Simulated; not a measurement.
# Cd2Yb4S8, PBE: a self-consistent calculation at fixed positions

Program: an electronic-structure code (development build), plane waves with its own PAW datasets. The cell is a slab in vacuum. It was generated, and needn't be a real material.

## Input

Lengths are in Å, energies in eV and positions fractional. Keys for the starting density, mixing and convergence are left out.

```yaml
crystal:
  lattice:
    - [7.802716, 0.0, 0.0]
    - [3.978821, 6.631744, 0.0]
    - [0.0, 0.0, 15.3172]
  atoms:
    - { symbol: Cd, position: [0.227251, 0.236796, 0.279753] }
    - { symbol: Cd, position: [0.561614, 0.579709, 0.383116] }
    - { symbol: Yb, position: [0.72717, 0.743702, 0.122569] }
    - { symbol: Yb, position: [0.230805, 0.727674, 0.124931] }
    - { symbol: Yb, position: [0.888216, 0.903192, 0.333066] }
    - { symbol: Yb, position: [0.715171, 0.245185, 0.129932] }
    - { symbol: S, position: [0.416251, 0.400375, 0.028895] }
    - { symbol: S, position: [0.573148, 0.058572, 0.224421] }
    - { symbol: S, position: [0.575022, 0.556614, 0.21659] }
    - { symbol: S, position: [0.058482, 0.575676, 0.226754] }
    - { symbol: S, position: [0.88963, 0.399529, 0.033706] }
    - { symbol: S, position: [0.062147, 0.057603, 0.237495] }
    - { symbol: S, position: [0.388122, 0.892416, 0.025215] }
    - { symbol: S, position: [0.905177, 0.898284, 0.027002] }
kpoints:
  mp_grid: { grid: [3, 3, 1], shift: [0.0, 0.5, 0.0] }
magnetization:
  spin_polarized: false
scf:
  occupations: { method: fermi_dirac }
  lower_state_search: "off"
hamiltonian:
  pseudopotentials: { kind: paw }
  xc: pbe
basis:
  ecutwfc: 420
```

## Result

- Free energy: -78916.0051 eV per cell, -5636.8575 eV per atom (its zero depends on the PAW datasets)
- Energy extrapolated to zero smearing: -78915.6164 eV per cell
- Valence electrons: 184
- k-points at the start of the run: 5
- Spin: not polarised

Electrons near each atom are the smooth valence density's integral over a sphere (radii in Å: Cd 1.40, Yb 1.40, S 1.32). The spheres may overlap, only waves up to 11 Å⁻¹ are summed, and the values aren't ionic charges.

| Atom | Electrons |
|---|---|
| Cd 1 | 18.79 |
| Cd 2 | 18.61 |
| Yb 3 | 22.07 |
| Yb 4 | 22.08 |
| Yb 5 | 22.03 |
| Yb 6 | 22.17 |
| S 7 | 5.15 |
| S 8 | 5.44 |
| S 9 | 5.42 |
| S 10 | 5.42 |
| S 11 | 5.08 |
| S 12 | 5.39 |
| S 13 | 5.07 |
| S 14 | 5.22 |

Long-wave Fourier components of the smooth valence density, as its integral over the cell times exp(-iG·r), in electrons:

| h k l | d, Å | Re | Im |
|---|---|---|---|
| 0 0 1 | 15.317 | 46.5 | -130 |
| 0 0 2 | 7.659 | -27.9 | -35.9 |
| 1 1 0 | 6.760 | 22.1 | 9.45 |
| 1 0 0 | 6.691 | -2.86 | 25.1 |
| 0 1 0 | 6.632 | -0.03 | 25.2 |
| 1 1 1 | 6.184 | 17.1 | -5.56 |
| 1 1 -1 | 6.184 | -2.51 | 16.3 |
| 1 0 1 | 6.131 | 14.5 | 4.19 |
| 1 0 -1 | 6.131 | -15.5 | 8.92 |
| 0 1 1 | 6.086 | 13.3 | 3.22 |
| 0 1 -1 | 6.086 | -13.5 | 10.9 |
| 0 0 3 | 5.106 | 3.44 | -34.3 |
| 1 1 2 | 5.068 | 17.2 | -19.5 |
| 1 1 -2 | 5.068 | 8.97 | 1.63 |

This state isn't known to be the ground state.
